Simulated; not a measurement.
# Si6Ag4F6, r2SCAN: a self-consistent calculation at fixed positions

Program: an electronic-structure code (development build), plane waves with its own PAW datasets. The cell is a known structure type with other elements put in, then strained and with its atoms displaced. It was generated, and needn't be a real material.

## Input

Lengths are in Å, energies in eV and positions fractional. Keys for the starting density, mixing and convergence are left out.

```yaml
crystal:
  lattice:
    - [6.087282, 0.098829, -0.097286]
    - [0.098829, 6.0165, -0.173698]
    - [-0.099037, -0.176825, 6.236053]
  atoms:
    - { symbol: Si, position: [0.249372, 0.2901, 0.254338] }
    - { symbol: Si, position: [0.234337, 0.228883, 0.722488] }
    - { symbol: Si, position: [0.762063, 0.694097, 0.766765] }
    - { symbol: Si, position: [0.753283, 0.773918, 0.261001] }
    - { symbol: Ag, position: [0.99682, 0.999311, 0.976172] }
    - { symbol: Ag, position: [0.507904, 0.001165, 0.526433] }
    - { symbol: Ag, position: [0.475558, 0.546818, 0.00578] }
    - { symbol: Ag, position: [0.979988, 0.518391, 0.515234] }
    - { symbol: F, position: [0.065092, 0.978144, 0.53511] }
    - { symbol: F, position: [0.46544, 0.990543, 0.014801] }
    - { symbol: F, position: [0.534808, 0.5163, 0.4987] }
    - { symbol: F, position: [0.010455, 0.470629, 0.97609] }
    - { symbol: Si, position: [0.210841, 0.744601, 0.262039] }
    - { symbol: Si, position: [0.767435, 0.271548, 0.758457] }
    - { symbol: F, position: [0.799015, 0.256123, 0.218882] }
    - { symbol: F, position: [0.257507, 0.705586, 0.775064] }
kpoints:
  mp_grid: { grid: [3, 3, 3], shift: [0.0, 0.5, 0.0] }
magnetization:
  spin_polarized: false
scf:
  occupations: { method: fermi_dirac }
  lower_state_search: "off"
hamiltonian:
  pseudopotentials: { kind: paw }
  xc: r2scan
basis:
  ecutwfc: 500
```

## Result

- Free energy: -39096.1465 eV per cell, -2443.5092 eV per atom (its zero depends on the PAW datasets)
- Energy extrapolated to zero smearing: -39096.0819 eV per cell
- Valence electrons: 142
- k-points at the start of the run: 14
- Spin: not polarised

Electrons near each atom are the smooth valence density's integral over a sphere (radii in Å: Si 1.40, Ag 1.40, F 0.96). The spheres may overlap, only waves up to 11 Å⁻¹ are summed, and the values aren't ionic charges.

| Atom | Electrons |
|---|---|
| Si 1 | 2.81 |
| Si 2 | 3.01 |
| Si 3 | 3.21 |
| Si 4 | 2.89 |
| Ag 5 | 18.12 |
| Ag 6 | 18.14 |
| Ag 7 | 18.19 |
| Ag 8 | 18.36 |
| F 9 | 6.69 |
| F 10 | 6.65 |
| F 11 | 6.67 |
| F 12 | 6.70 |
| Si 13 | 2.98 |
| Si 14 | 3.04 |
| F 15 | 6.64 |
| F 16 | 6.69 |

Long-wave Fourier components of the smooth valence density, as its integral over the cell times exp(-iG·r), in electrons:

| h k l | d, Å | Re | Im |
|---|---|---|---|
| 0 0 1 | 6.226 | 2.00 | 8.11 |
| 1 0 0 | 6.083 | 3.01 | -2.48 |
| 0 1 0 | 6.007 | -2.52 | 7.24 |
| 0 1 -1 | 4.450 | 8.52 | -1.32 |
| 1 0 -1 | 4.419 | -7.32 | -6.99 |
| 1 1 0 | 4.343 | 7.75 | -7.90 |
| 1 0 1 | 4.286 | 8.94 | -2.00 |
| 1 -1 0 | 4.209 | -10.2 | 3.45 |
| 0 1 1 | 4.206 | -7.56 | 2.49 |
| 1 1 -1 | 3.671 | 36.9 | -0.49 |
| 1 -1 1 | 3.517 | 30.5 | 12.3 |
| 1 1 1 | 3.462 | 33.2 | -2.41 |
| 1 -1 -1 | 3.457 | 27.4 | 14.8 |
| 0 0 2 | 3.113 | 54.8 | -5.61 |

This state isn't known to be the ground state.
